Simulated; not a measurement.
# Br8Sb4, r2SCAN with spin-orbit coupling: a self-consistent calculation at fixed positions

Program: an electronic-structure code (development build), plane waves with its own PAW datasets. The cell is a known structure type with other elements put in, at an estimated volume. It was generated, and needn't be a real material.

## Input

Lengths are in Å, energies in eV and positions fractional. Keys for the starting density, mixing and convergence are left out.

```yaml
crystal:
  lattice:
    - [7.999679, 0.0, 0.0]
    - [0.0, 9.469778, 0.0]
    - [0.0, 0.0, 4.69707]
  atoms:
    - { symbol: Br, position: [0.8576, 0.0778, 0.25] }
    - { symbol: Br, position: [0.1424, 0.9222, 0.75] }
    - { symbol: Br, position: [0.3576, 0.4222, 0.25] }
    - { symbol: Br, position: [0.6424, 0.5778, 0.75] }
    - { symbol: Br, position: [0.4807, 0.8376, 0.25] }
    - { symbol: Br, position: [0.5193, 0.1624, 0.75] }
    - { symbol: Br, position: [0.9807, 0.6624, 0.25] }
    - { symbol: Br, position: [0.0193, 0.3376, 0.75] }
    - { symbol: Sb, position: [0.2657, 0.0884, 0.25] }
    - { symbol: Sb, position: [0.7343, 0.9116, 0.75] }
    - { symbol: Sb, position: [0.7657, 0.4116, 0.25] }
    - { symbol: Sb, position: [0.2343, 0.5884, 0.75] }
kpoints:
  mp_grid: { grid: [3, 2, 4], shift: [0.5, 0.0, 0.5] }
magnetization:
  noncollinear: true
  spin_orbit: true
scf:
  occupations: { method: fermi_dirac }
hamiltonian:
  pseudopotentials: { kind: paw_fr }
  xc: r2scan
basis:
  ecutwfc: 500
```

## Result

- Free energy: -48270.5491 eV per cell, -4022.5458 eV per atom (its zero depends on the PAW datasets)
- Energy extrapolated to zero smearing: -48270.4070 eV per cell
- Valence electrons: 116
- k-points at the start of the run: 8
- Spin: spinor wavefunctions, with every site's spin moment under 0.01 μB

Electrons near each atom are the smooth valence density's integral over a sphere (radii in Å: Br 1.40, Sb 1.40). The spheres may overlap, only waves up to 11 Å⁻¹ are summed, and the values aren't ionic charges.

| Atom | Electrons |
|---|---|
| Br 1 | 6.03 |
| Br 2 | 6.03 |
| Br 3 | 6.03 |
| Br 4 | 6.03 |
| Br 5 | 6.01 |
| Br 6 | 6.01 |
| Br 7 | 6.01 |
| Br 8 | 6.01 |
| Sb 9 | 12.70 |
| Sb 10 | 12.70 |
| Sb 11 | 12.70 |
| Sb 12 | 12.70 |

Long-wave Fourier components of the smooth valence density, as its integral over the cell times exp(-iG·r), in electrons:

| h k l | d, Å | Re | Im |
|---|---|---|---|
| 1 1 0 | 6.111 | -3.51 | 0.00 |
| 1 -1 0 | 6.111 | -3.51 | 0.00 |
| 0 2 0 | 4.735 | 22.6 | 0.00 |
| 0 1 1 | 4.208 | -16.2 | 0.00 |
| 0 1 -1 | 4.208 | 16.2 | 0.00 |
| 1 2 0 | 4.075 | -25.2 | 0.00 |
| 1 -2 0 | 4.075 | 25.2 | 0.00 |
| 2 0 0 | 4.000 | -28.8 | 0.00 |
| 1 1 1 | 3.724 | -24.6 | 0.00 |
| 1 1 -1 | 3.724 | 24.6 | 0.00 |
| 1 -1 1 | 3.724 | -24.6 | 0.00 |
| 1 -1 -1 | 3.724 | 24.6 | 0.00 |
| 2 1 0 | 3.685 | 8.08 | 0.00 |
| 2 -1 0 | 3.685 | -8.08 | 0.00 |

This state isn't known to be the ground state.
